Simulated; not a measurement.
# Ni2P2Sn, PBE: a self-consistent calculation at fixed positions

Program: an electronic-structure code (development build), plane waves with its own PAW datasets. The cell is a known structure type with other elements put in, then strained and with its atoms displaced. It was generated, and needn't be a real material.

## Input

Lengths are in Å, energies in eV and positions fractional. Keys for the starting density, mixing and convergence are left out.

```yaml
crystal:
  lattice:
    - [-0.07272, 4.011039, -0.034721]
    - [3.935154, -0.07272, 0.001861]
    - [1.928951, 2.011436, -4.758228]
  atoms:
    - { symbol: Ni, position: [0.744893, 0.225968, 0.505623] }
    - { symbol: Ni, position: [0.236477, 0.747917, 0.516989] }
    - { symbol: P, position: [0.359819, 0.380827, 0.253169] }
    - { symbol: P, position: [0.635597, 0.600373, 0.775097] }
    - { symbol: Sn, position: [0.967908, 0.982218, 0.997312] }
kpoints:
  mp_grid: { grid: [5, 5, 4], shift: [0.0, 0.0, 0.5] }
magnetization:
  spin_polarized: false
scf:
  occupations: { method: fermi_dirac }
  lower_state_search: "off"
hamiltonian:
  pseudopotentials: { kind: paw }
  xc: pbe
basis:
  ecutwfc: 420
```

## Result

- Free energy: -19216.0005 eV per cell, -3843.2001 eV per atom (its zero depends on the PAW datasets)
- Energy extrapolated to zero smearing: -19215.9549 eV per cell
- Valence electrons: 60
- k-points at the start of the run: 50
- Spin: not polarised

Electrons near each atom are the smooth valence density's integral over a sphere (radii in Å: Ni 1.38, P 1.39, Sn 1.40). The spheres may overlap, only waves up to 11 Å⁻¹ are summed, and the values aren't ionic charges.

| Atom | Electrons |
|---|---|
| Ni 1 | 17.86 |
| Ni 2 | 17.88 |
| P 3 | 4.83 |
| P 4 | 4.86 |
| Sn 5 | 12.16 |

Long-wave Fourier components of the smooth valence density, as its integral over the cell times exp(-iG·r), in electrons:

| h k l | d, Å | Re | Im |
|---|---|---|---|
| 0 0 1 | 4.741 | -20.4 | 2.39 |
| 1 0 1 | 3.716 | 5.49 | 2.35 |
| 1 0 0 | 3.669 | 6.83 | 1.88 |
| 0 1 0 | 3.634 | 7.57 | 0.99 |
| 0 1 1 | 3.632 | 2.83 | 1.26 |
| 1 -1 0 | 2.860 | -15.7 | 1.17 |
| 1 1 1 | 2.757 | -16.0 | 0.55 |
| 1 0 2 | 2.503 | 6.70 | 1.48 |
| 0 1 -1 | 2.464 | 7.05 | 0.68 |
| 0 1 2 | 2.463 | 11.4 | 0.59 |
| 1 -1 1 | 2.463 | 31.4 | -1.66 |
| 1 0 -1 | 2.461 | 6.52 | 1.18 |
| 1 -1 -1 | 2.435 | 30.4 | 1.62 |
| 1 1 2 | 2.396 | 30.2 | 2.14 |

This state isn't known to be the ground state.
